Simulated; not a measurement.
# F6Au2Zr, PBE: a self-consistent calculation at fixed positions

Program: an electronic-structure code (development build), plane waves with its own PAW datasets. The cell is a known structure type with other elements put in, then strained and with its atoms displaced. It was generated, and needn't be a real material.

## Input

Lengths are in Å, energies in eV and positions fractional. Keys for the starting density, mixing and convergence are left out.

```yaml
crystal:
  lattice:
    - [5.253817, 0.019136, -0.085318]
    - [-2.610336, 4.46647, 0.067113]
    - [-0.079836, 0.026423, 4.964536]
  atoms:
    - { symbol: F, position: [0.330637, 0.981953, 0.26508] }
    - { symbol: F, position: [0.999945, 0.331786, 0.25003] }
    - { symbol: F, position: [0.632561, 0.668731, 0.234259] }
    - { symbol: F, position: [0.981843, 0.701579, 0.789717] }
    - { symbol: F, position: [0.666495, 0.027998, 0.758324] }
    - { symbol: F, position: [0.371333, 0.305492, 0.769984] }
    - { symbol: Au, position: [0.305385, 0.605929, 0.48532] }
    - { symbol: Au, position: [0.689862, 0.316147, 0.528112] }
    - { symbol: Zr, position: [0.01516, 0.993804, 0.038484] }
kpoints:
  mp_grid: { grid: [4, 4, 4], shift: [0.5, 0.5, 0.5] }
magnetization:
  spin_polarized: false
scf:
  occupations: { method: fermi_dirac }
  lower_state_search: "off"
hamiltonian:
  pseudopotentials: { kind: paw }
  xc: pbe
basis:
  ecutwfc: 420
```

## Result

- Free energy: -35327.7688 eV per cell, -3925.3076 eV per atom (its zero depends on the PAW datasets)
- Energy extrapolated to zero smearing: -35327.7529 eV per cell
- Valence electrons: 92
- k-points at the start of the run: 32
- Spin: not polarised

Electrons near each atom are the smooth valence density's integral over a sphere (radii in Å: F 0.96, Au 1.40, Zr 1.40). The spheres may overlap, only waves up to 11 Å⁻¹ are summed, and the values aren't ionic charges.

| Atom | Electrons |
|---|---|
| F 1 | 6.78 |
| F 2 | 6.85 |
| F 3 | 6.76 |
| F 4 | 6.77 |
| F 5 | 6.84 |
| F 6 | 6.75 |
| Au 7 | 18.22 |
| Au 8 | 18.43 |
| Zr 9 | 10.28 |

Long-wave Fourier components of the smooth valence density, as its integral over the cell times exp(-iG·r), in electrons:

| h k l | d, Å | Re | Im |
|---|---|---|---|
| 0 0 1 | 4.962 | -19.9 | -0.85 |
| 1 0 0 | 4.545 | -4.87 | -0.20 |
| 1 -1 0 | 4.515 | -7.35 | 0.34 |
| 0 1 0 | 4.476 | -7.64 | -4.41 |
| 1 -1 -1 | 3.396 | 12.9 | -3.19 |
| 1 0 -1 | 3.390 | 21.6 | 2.82 |
| 0 1 1 | 3.342 | 24.8 | 5.33 |
| 1 0 1 | 3.315 | 10.3 | -1.77 |
| 0 1 -1 | 3.306 | 15.7 | 4.57 |
| 1 -1 1 | 3.285 | 27.3 | -6.50 |
| 2 -1 0 | 2.626 | 9.19 | -5.38 |
| 1 1 0 | 2.603 | 11.9 | 4.81 |
| 1 -2 0 | 2.586 | 7.68 | -12.4 |
| 0 0 2 | 2.481 | -5.12 | 0.21 |

This state isn't known to be the ground state.
